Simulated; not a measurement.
# Te2, PBE: a self-consistent calculation at fixed positions

Program: an electronic-structure code (development build), plane waves with its own PAW datasets. The system is an isolated atom, molecule or cluster in a periodic box.

## Input

Lengths are in Å, energies in eV and positions fractional. Keys for the starting density, mixing and convergence are left out.

```yaml
crystal:
  lattice:
    - [10.206848, 0.0, 0.0]
    - [0.0, 9.862915, 0.0]
    - [0.0, 0.0, 11.245887]
  atoms:
    - { symbol: Te, position: [0.167961, 0.453396, 0.121161] }
    - { symbol: Te, position: [0.333087, 0.31557, 0.982006] }
kpoints:
  mp_grid: { grid: [1, 1, 1], shift: [0.0, 0.0, 0.0] }
magnetization:
  spin_polarized: false
scf:
  occupations: { method: fermi_dirac }
  lower_state_search: "off"
hamiltonian:
  pseudopotentials: { kind: paw }
  xc: pbe
basis:
  ecutwfc: 420
```

## Result

- Free energy: -13958.2700 eV per cell, -6979.1350 eV per atom (its zero depends on the PAW datasets)
- Energy extrapolated to zero smearing: -13958.1314 eV per cell
- Valence electrons: 32
- k-points at the start of the run: 1
- Spin: not polarised

Electrons near each atom are the smooth valence density's integral over a sphere (radii in Å: Te 1.40). The spheres may overlap, only waves up to 11 Å⁻¹ are summed, and the values aren't ionic charges.

| Atom | Electrons |
|---|---|
| Te 1 | 13.95 |
| Te 2 | 13.95 |

Long-wave Fourier components of the smooth valence density, as its integral over the cell times exp(-iG·r), in electrons:

| h k l | d, Å | Re | Im |
|---|---|---|---|
| 0 0 1 | 11.246 | 26.2 | -8.81 |
| 1 0 0 | 10.207 | -0.09 | -26.3 |
| 0 1 0 | 9.863 | -20.4 | -18.1 |
| 1 0 1 | 7.558 | -9.24 | -27.2 |
| 1 0 -1 | 7.558 | 5.29 | -15.9 |
| 0 1 1 | 7.415 | -17.2 | -7.29 |
| 0 1 -1 | 7.415 | -14.3 | -24.9 |
| 1 1 0 | 7.093 | -18.7 | 21.2 |
| 1 -1 0 | 7.093 | 11.1 | 12.4 |
| 1 1 1 | 5.999 | -9.92 | 23.6 |
| 1 1 -1 | 5.999 | -20.5 | 11.8 |
| 1 -1 1 | 5.999 | 20.6 | 11.8 |
| 1 -1 -1 | 5.999 | 2.00 | 4.66 |
| 0 0 2 | 5.623 | 13.7 | -10.4 |

This state isn't known to be the ground state.
